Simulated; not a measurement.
# K2Ni2I6, r2SCAN: a self-consistent calculation at fixed positions

Program: an electronic-structure code (development build), plane waves with its own PAW datasets. The cell is a known structure type with other elements put in, then strained and with its atoms displaced. It was generated, and needn't be a real material.

## Input

Lengths are in Å, energies in eV and positions fractional. Keys for the starting density, mixing and convergence are left out.

```yaml
crystal:
  lattice:
    - [7.809888, 0.09208, 0.091692]
    - [-3.8252, 6.852759, -0.08302]
    - [0.076815, -0.03596, 6.495702]
  atoms:
    - { symbol: K, position: [0.300169, 0.690551, 0.73838] }
    - { symbol: K, position: [0.627526, 0.337043, 0.257427] }
    - { symbol: Ni, position: [0.963345, 0.981852, 0.99039] }
    - { symbol: Ni, position: [0.998907, 0.97425, 0.498481] }
    - { symbol: I, position: [0.162953, 0.362571, 0.296571] }
    - { symbol: I, position: [0.82066, 0.169578, 0.754949] }
    - { symbol: I, position: [0.720706, 0.872908, 0.189646] }
    - { symbol: I, position: [0.805631, 0.660188, 0.762629] }
    - { symbol: I, position: [0.168616, 0.853562, 0.210948] }
    - { symbol: I, position: [0.279691, 0.126885, 0.769882] }
kpoints:
  mp_grid: { grid: [3, 3, 3], shift: [0.5, 0.5, 0.0] }
magnetization:
  spin_polarized: false
scf:
  occupations: { method: fermi_dirac }
  lower_state_search: "off"
hamiltonian:
  pseudopotentials: { kind: paw }
  xc: r2scan
basis:
  ecutwfc: 500
```

## Result

- Free energy: -59948.5514 eV per cell, -5994.8551 eV per atom (its zero depends on the PAW datasets)
- Energy extrapolated to zero smearing: -59948.3981 eV per cell
- Valence electrons: 156
- k-points at the start of the run: 14
- Spin: not polarised

Electrons near each atom are the smooth valence density's integral over a sphere (radii in Å: K 1.40, Ni 1.38, I 1.40). The spheres may overlap, only waves up to 11 Å⁻¹ are summed, and the values aren't ionic charges.

| Atom | Electrons |
|---|---|
| K 1 | 7.79 |
| K 2 | 7.79 |
| Ni 3 | 17.96 |
| Ni 4 | 17.21 |
| I 5 | 15.09 |
| I 6 | 15.09 |
| I 7 | 15.40 |
| I 8 | 15.13 |
| I 9 | 15.14 |
| I 10 | 15.17 |

Long-wave Fourier components of the smooth valence density, as its integral over the cell times exp(-iG·r), in electrons:

| h k l | d, Å | Re | Im |
|---|---|---|---|
| 0 1 0 | 6.897 | 46.3 | 5.27 |
| 1 0 0 | 6.864 | 47.1 | 3.89 |
| 1 -1 0 | 6.726 | 42.0 | -2.32 |
| 0 0 1 | 6.494 | 7.42 | 2.79 |
| 0 1 -1 | 4.755 | 1.79 | 5.24 |
| 1 0 1 | 4.754 | -12.2 | 9.34 |
| 1 -1 1 | 4.734 | 12.6 | -1.01 |
| 0 1 1 | 4.702 | 16.7 | 9.82 |
| 1 0 -1 | 4.682 | 9.68 | 8.43 |
| 1 -1 -1 | 4.612 | -8.05 | 0.51 |
| 1 1 0 | 4.003 | 20.8 | 7.84 |
| 1 -2 0 | 3.922 | 16.7 | -10.3 |
| 2 -1 0 | 3.903 | 16.4 | 12.3 |
| 0 2 0 | 3.449 | 4.94 | 11.3 |

This state isn't known to be the ground state.
